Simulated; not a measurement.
# Ba4Bi4Zn2, PBE: a self-consistent calculation at fixed positions

Program: an electronic-structure code (development build), plane waves with its own PAW datasets. The cell is strained, with displaced atoms. It was generated, and needn't be a real material.

## Input

Lengths are in Å, energies in eV and positions fractional. Keys for the starting density, mixing and convergence are left out.

```yaml
crystal:
  lattice:
    - [-0.016891, -0.025484, 7.075072]
    - [7.015876, -3.626343, 3.533555]
    - [7.038697, 3.638013, -3.567687]
  atoms:
    - { symbol: Ba, position: [0.247248, 0.081345, 0.649478] }
    - { symbol: Ba, position: [0.724281, 0.950293, 0.371525] }
    - { symbol: Ba, position: [0.253817, 0.650291, 0.07018] }
    - { symbol: Ba, position: [0.78329, 0.363004, 0.912364] }
    - { symbol: Bi, position: [0.299434, 0.782019, 0.439475] }
    - { symbol: Bi, position: [0.640538, 0.191547, 0.562341] }
    - { symbol: Bi, position: [0.246255, 0.379948, 0.852039] }
    - { symbol: Bi, position: [0.787968, 0.589822, 0.159867] }
    - { symbol: Zn, position: [0.278752, 0.484935, 0.502514] }
    - { symbol: Zn, position: [0.741243, 0.489581, 0.505284] }
kpoints:
  mp_grid: { grid: [4, 3, 3], shift: [0.5, 0.0, 0.5] }
magnetization:
  spin_polarized: false
scf:
  occupations: { method: cold, width: 0.1056 }
  lower_state_search: "off"
hamiltonian:
  pseudopotentials: { kind: paw }
  xc: pbe
basis:
  ecutwfc: 420
```

## Result

- Free energy: -80028.1748 eV per cell, -8002.8175 eV per atom (its zero depends on the PAW datasets)
- Energy extrapolated to zero smearing: -80028.1761 eV per cell
- Valence electrons: 124
- k-points at the start of the run: 18
- Spin: not polarised

Electrons near each atom are the smooth valence density's integral over a sphere (radii in Å: Ba 1.40, Bi 1.40, Zn 1.40). The spheres may overlap, only waves up to 11 Å⁻¹ are summed, and the values aren't ionic charges.

| Atom | Electrons |
|---|---|
| Ba 1 | 7.38 |
| Ba 2 | 7.40 |
| Ba 3 | 7.39 |
| Ba 4 | 7.42 |
| Bi 5 | 13.07 |
| Bi 6 | 13.11 |
| Bi 7 | 12.97 |
| Bi 8 | 12.96 |
| Zn 9 | 11.42 |
| Zn 10 | 11.16 |

Long-wave Fourier components of the smooth valence density, as its integral over the cell times exp(-iG·r), in electrons:

| h k l | d, Å | Re | Im |
|---|---|---|---|
| 0 1 1 | 7.027 | 19.3 | 2.21 |
| 0 0 1 | 6.440 | -27.5 | 1.49 |
| 0 1 0 | 6.431 | -30.6 | -4.08 |
| 1 0 -1 | 6.332 | 0.76 | 2.00 |
| 1 1 0 | 6.307 | 5.23 | 3.49 |
| 1 1 -1 | 5.078 | -8.06 | -3.61 |
| 1 0 0 | 5.042 | -10.2 | -2.46 |
| 1 0 -2 | 4.125 | -23.2 | -3.08 |
| 1 2 0 | 4.107 | 17.6 | 11.0 |
| 1 -1 -1 | 4.101 | 14.9 | -2.29 |
| 1 1 1 | 4.092 | -20.5 | -5.89 |
| 0 1 2 | 3.936 | -13.3 | 0.57 |
| 0 2 1 | 3.930 | -17.7 | -1.55 |
| 1 -1 -2 | 3.915 | 3.51 | 1.32 |

This state isn't known to be the ground state.
